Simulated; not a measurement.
# Cu2S2, HSE06: a self-consistent calculation at fixed positions

Program: an electronic-structure code (development build), plane waves with its own PAW datasets. The cell is a known structure type with other elements put in, at an estimated volume. It was generated, and needn't be a real material.

## Input

Lengths are in Å, energies in eV and positions fractional. Keys for the starting density, mixing and convergence are left out.

```yaml
crystal:
  lattice:
    - [2.754795, 2.012171, 0.0]
    - [2.754795, -2.012171, 0.0]
    - [1.002921, 0.0, -5.950469]
  atoms:
    - { symbol: Cu, position: [0.5, 0.0, 0.0], spin: -1.0 }
    - { symbol: Cu, position: [0.0, 0.5, 0.5], spin: 1.0 }
    - { symbol: S, position: [0.4179, 0.5821, 0.75] }
    - { symbol: S, position: [0.5821, 0.4179, 0.25] }
kpoints:
  mp_grid: { grid: [3, 3, 2], shift: [0, 0, 0] }
magnetization:
  spin_polarized: true
scf:
  occupations: { method: cold, width: 0.0374 }
hamiltonian:
  pseudopotentials: { kind: paw }
  xc: hse06
basis:
  ecutwfc: 420
```

## Result

The hybrid ran on the mesh above. Its free energy and density were then corrected to a 6×6×3 mesh, by adding the change that a PBE run showed between the two meshes.

- Free energy: -15053.8765 eV per cell, -3763.4691 eV per atom (its zero depends on the PAW datasets)
- Valence electrons: 50
- k-points at the start of the run: 10
- Spin: collinear
- Total spin moment of the cell: about 0.0 μB

Electrons near each atom are the smooth valence density's integral over a sphere (radii in Å: Cu 1.40, S 1.32). The spheres may overlap, only waves up to 11 Å⁻¹ are summed, and the values aren't ionic charges. The spin moments are the program's own, from other spheres that don't overlap.

| Atom | Electrons | Spin moment, μB |
|---|---|---|
| Cu 1 | 18.73 | -0.04 |
| Cu 2 | 18.73 | -0.04 |
| S 3 | 5.38 | -0.05 |
| S 4 | 5.38 | -0.05 |

Long-wave Fourier components of the smooth valence density, as its integral over the cell times exp(-iG·r), in electrons:

| h k l | d, Å | Re | Im |
|---|---|---|---|
| 0 1 0 | 3.234 | -5.11 | 0.00 |
| 1 0 0 | 3.234 | -5.11 | 0.00 |
| 0 0 2 | 2.975 | 23.8 | 0.00 |
| 0 1 1 | 2.967 | 26.5 | 0.00 |
| 1 0 1 | 2.967 | -26.5 | 0.00 |
| 0 1 -1 | 2.730 | 30.0 | 0.00 |
| 1 0 -1 | 2.730 | -30.0 | 0.00 |
| 1 1 0 | 2.716 | -23.5 | 0.00 |
| 0 1 2 | 2.306 | 2.45 | 0.00 |
| 1 0 2 | 2.306 | 2.45 | 0.00 |
| 1 1 2 | 2.196 | -26.8 | 0.00 |
| 0 1 -2 | 2.089 | 1.55 | 0.00 |
| 1 0 -2 | 2.089 | 1.55 | 0.00 |
| 1 -1 0 | 2.012 | -22.2 | 0.00 |

This state isn't known to be the ground state.
